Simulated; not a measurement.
# LaO6Ba2Ru, PBE: a self-consistent calculation at fixed positions

Program: an electronic-structure code (development build), plane waves with its own PAW datasets. The cell is strained, with displaced atoms. It was generated, and needn't be a real material.

## Input

Lengths are in Å, energies in eV and positions fractional. Keys for the starting density, mixing and convergence are left out.

```yaml
crystal:
  lattice:
    - [2.899062, 3.153304, 4.121017]
    - [2.905683, -2.998054, 4.023368]
    - [5.988426, -0.003456, -0.095239]
  atoms:
    - { symbol: La, position: [0.51657, 0.483898, 0.984383] }
    - { symbol: O, position: [0.208267, 0.755307, 0.283433] }
    - { symbol: O, position: [0.782505, 0.246698, 0.716507] }
    - { symbol: O, position: [0.8006, 0.22438, 0.26536] }
    - { symbol: O, position: [0.168476, 0.760794, 0.778486] }
    - { symbol: Ba, position: [0.727016, 0.727734, 0.280863] }
    - { symbol: Ba, position: [0.232809, 0.254943, 0.754404] }
    - { symbol: Ru, position: [0.98474, 0.037686, 0.482292] }
    - { symbol: O, position: [0.283554, 0.198045, 0.269107] }
    - { symbol: O, position: [0.753408, 0.800506, 0.739091] }
kpoints:
  mp_grid: { grid: [4, 4, 4], shift: [0.5, 0.5, 0.5] }
magnetization:
  spin_polarized: false
scf:
  occupations: { method: fermi_dirac }
  lower_state_search: "off"
hamiltonian:
  pseudopotentials: { kind: paw }
  xc: pbe
basis:
  ecutwfc: 420
```

## Result

- Free energy: -27439.3160 eV per cell, -2743.9316 eV per atom (its zero depends on the PAW datasets)
- Energy extrapolated to zero smearing: -27439.1914 eV per cell
- Valence electrons: 83
- k-points at the start of the run: 32
- Spin: not polarised

Electrons near each atom are the smooth valence density's integral over a sphere (radii in Å: La 1.40, O 0.95, Ba 1.40, Ru 1.40). The spheres may overlap, only waves up to 11 Å⁻¹ are summed, and the values aren't ionic charges.

| Atom | Electrons |
|---|---|
| La 1 | 8.60 |
| O 2 | 5.60 |
| O 3 | 5.75 |
| O 4 | 5.82 |
| O 5 | 5.62 |
| Ba 6 | 7.38 |
| Ba 7 | 7.36 |
| Ru 8 | 16.27 |
| O 9 | 5.72 |
| O 10 | 5.68 |

Long-wave Fourier components of the smooth valence density, as the integral over the cell of the density times exp(-iG·r), in electrons:

| h k l | d, Å | Re | Im |
|---|---|---|---|
| 1 0 0 | 5.011 | 11.2 | 2.44 |
| 0 0 1 | 4.931 | -9.35 | -0.55 |
| 0 1 0 | 4.845 | 9.10 | -3.45 |
| 1 1 1 | 4.755 | -10.0 | 1.25 |
| 0 1 1 | 4.290 | -17.4 | 0.71 |
| 1 0 1 | 4.287 | -18.2 | -1.47 |
| 1 1 0 | 4.116 | 17.3 | -0.78 |
| 1 -1 0 | 3.074 | 11.9 | 1.01 |
| 1 0 -1 | 3.050 | -11.1 | -3.16 |
| 1 1 2 | 2.992 | 11.5 | 0.78 |
| 0 1 -1 | 2.973 | -11.2 | 4.06 |
| 2 1 1 | 2.965 | -13.0 | -3.85 |
| 1 2 1 | 2.896 | -10.9 | -0.53 |
| 1 -1 -1 | 2.634 | -3.13 | -3.75 |

This state isn't known to be the ground state.
